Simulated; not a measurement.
# O6W2, r2SCAN: a self-consistent calculation at fixed positions

Program: an electronic-structure code (development build), plane waves with its own PAW datasets. The cell is strained, with displaced atoms. It was generated, and needn't be a real material.

## Input

Lengths are in Å, energies in eV and positions fractional. Keys for the starting density, mixing and convergence are left out.

```yaml
crystal:
  lattice:
    - [5.55460449, 0.07474119, 0.1630557]
    - [0.07474119, 5.51657466, 0.01003044]
    - [0.10986751, 0.00675855, 3.66891443]
  atoms:
    - { symbol: O, position: [0.24163488, 0.25550275, 0.49243817] }
    - { symbol: O, position: [0.74829798, 0.75056255, 0.5009758] }
    - { symbol: W, position: [0.25740717, 0.23127562, 0.92848372] }
    - { symbol: W, position: [0.75295908, 0.75187314, 0.09038631] }
    - { symbol: O, position: [0.00799195, 0.00275374, 0.98965318] }
    - { symbol: O, position: [0.4778255, 0.00021418, 0.9840809] }
    - { symbol: O, position: [0.51843985, 0.49321526, 0.01700798] }
    - { symbol: O, position: [0.00482523, 0.50122657, 0.00149571] }
kpoints:
  mp_grid: { grid: [3, 3, 5], shift: [0.5, 0.5, 0.0] }
magnetization:
  spin_polarized: false
scf:
  occupations: { method: fermi_dirac }
  lower_state_search: "off"
hamiltonian:
  pseudopotentials: { kind: paw }
  xc: r2scan
basis:
  ecutwfc: 500
```

## Result

- Free energy: -24205.1313 eV per cell, -3025.6414 eV per atom (its zero depends on the PAW datasets)
- Energy extrapolated to zero smearing: -24205.1312 eV per cell
- Valence electrons: 64
- k-points at the start of the run: 23
- Spin: not polarised

Electrons near each atom are the smooth valence density's integral over a sphere (radii in Å: O 0.95, W 1.40). The spheres may overlap, only waves up to 11 Å⁻¹ are summed, and the values aren't ionic charges.

| Atom | Electrons |
|---|---|
| O 1 | 6.08 |
| O 2 | 6.27 |
| W 3 | 14.11 |
| W 4 | 14.11 |
| O 5 | 5.77 |
| O 6 | 5.87 |
| O 7 | 5.68 |
| O 8 | 5.74 |

Long-wave Fourier components of the smooth valence density, as the integral over the cell of the density times exp(-iG·r), in electrons:

| h k l | d, Å | Re | Im |
|---|---|---|---|
| 1 0 0 | 5.546 | 0.05 | -0.62 |
| 0 1 0 | 5.515 | 1.12 | -0.27 |
| 1 1 0 | 3.964 | -28.0 | -1.78 |
| 1 -1 0 | 3.859 | 27.5 | -2.63 |
| 0 0 1 | 3.664 | 24.9 | -0.84 |
| 1 0 1 | 3.144 | 6.91 | -0.81 |
| 0 1 1 | 3.055 | 7.81 | 1.07 |
| 0 1 -1 | 3.049 | -5.84 | -2.19 |
| 1 0 -1 | 2.977 | -7.07 | -0.88 |
| 2 0 0 | 2.773 | -4.66 | -0.15 |
| 0 2 0 | 2.757 | -4.19 | -1.01 |
| 1 1 1 | 2.752 | -2.33 | -0.90 |
| 1 -1 1 | 2.711 | 2.92 | -4.16 |
| 1 1 -1 | 2.634 | -2.75 | -1.42 |

This state isn't known to be the ground state.
